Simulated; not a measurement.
# YV2O8K3, r2SCAN: a self-consistent calculation at fixed positions

Program: an electronic-structure code (development build), plane waves with its own PAW datasets. The cell matches entry 4331323 of the Crystallography Open Database, at 1.000 times its volume per atom.

## Input

Lengths are in Å, energies in eV and positions fractional. Keys for the starting density, mixing and convergence are left out.

```yaml
crystal:
  lattice:
    - [5.8889, 0.0, 0.0]
    - [-2.94445, 5.09994, 0.0]
    - [0.0, 0.0, 7.6295]
  atoms:
    - { symbol: "Y", position: [0.0, 0.0, 0.5] }
    - { symbol: V, position: [0.6667, 0.3333, 0.7485] }
    - { symbol: V, position: [0.3333, 0.6667, 0.2515] }
    - { symbol: O, position: [0.6667, 0.3333, 0.9587] }
    - { symbol: O, position: [0.3333, 0.6667, 0.0413] }
    - { symbol: O, position: [0.3504, 0.1752, 0.6735] }
    - { symbol: O, position: [0.8248, 0.1752, 0.6735] }
    - { symbol: O, position: [0.8248, 0.6496, 0.6735] }
    - { symbol: O, position: [0.1752, 0.3504, 0.3265] }
    - { symbol: O, position: [0.1752, 0.8248, 0.3265] }
    - { symbol: O, position: [0.6496, 0.8248, 0.3265] }
    - { symbol: K, position: [0.6667, 0.3333, 0.2931] }
    - { symbol: K, position: [0.3333, 0.6667, 0.7069] }
    - { symbol: K, position: [0.0, 0.0, 0.0] }
kpoints:
  mp_grid: { grid: [4, 4, 3], shift: [0.0, 0.0, 0.0] }
magnetization:
  spin_polarized: false
scf:
  occupations: { method: tetrahedron }
  lower_state_search: "off"
hamiltonian:
  pseudopotentials: { kind: paw }
  xc: r2scan
basis:
  ecutwfc: 500
```

## Result

- Free energy: -18888.1500 eV per cell, -1349.1536 eV per atom (its zero depends on the PAW datasets)
- Valence electrons: 112
- k-points at the start of the run: 17
- Spin: not polarised

Electrons near each atom are the smooth valence density's integral over a sphere (radii in Å: Y 1.40, V 1.40, O 0.95, K 1.40). The spheres may overlap, only waves up to 11 Å⁻¹ are summed, and the values aren't ionic charges.

| Atom | Electrons |
|---|---|
| Y 1 | 9.06 |
| V 2 | 15.28 |
| V 3 | 15.28 |
| O 4 | 5.79 |
| O 5 | 5.79 |
| O 6 | 5.78 |
| O 7 | 5.79 |
| O 8 | 5.78 |
| O 9 | 5.78 |
| O 10 | 5.79 |
| O 11 | 5.78 |
| K 12 | 7.85 |
| K 13 | 7.85 |
| K 14 | 7.79 |

Long-wave Fourier components of the smooth valence density, as its integral over the cell times exp(-iG·r), in electrons:

| h k l | d, Å | Re | Im |
|---|---|---|---|
| 0 0 1 | 7.630 | -10.9 | 0.00 |
| 0 1 0 | 5.100 | -4.69 | 0.00 |
| 1 0 0 | 5.100 | -4.69 | 0.00 |
| 1 -1 0 | 5.100 | -4.71 | 0.00 |
| 0 1 1 | 4.240 | 12.4 | 0.00 |
| 0 1 -1 | 4.240 | -23.6 | 0.00 |
| 1 0 1 | 4.240 | -23.6 | 0.00 |
| 1 0 -1 | 4.240 | 12.4 | 0.00 |
| 1 -1 1 | 4.240 | 12.4 | 0.00 |
| 1 -1 -1 | 4.240 | -23.6 | 0.00 |
| 0 0 2 | 3.815 | -25.3 | 0.00 |
| 1 0 2 | 3.055 | 16.5 | 0.00 |
| 1 0 -2 | 3.055 | 18.3 | 0.00 |
| 0 1 2 | 3.055 | 18.3 | 0.00 |

This state isn't known to be the ground state.
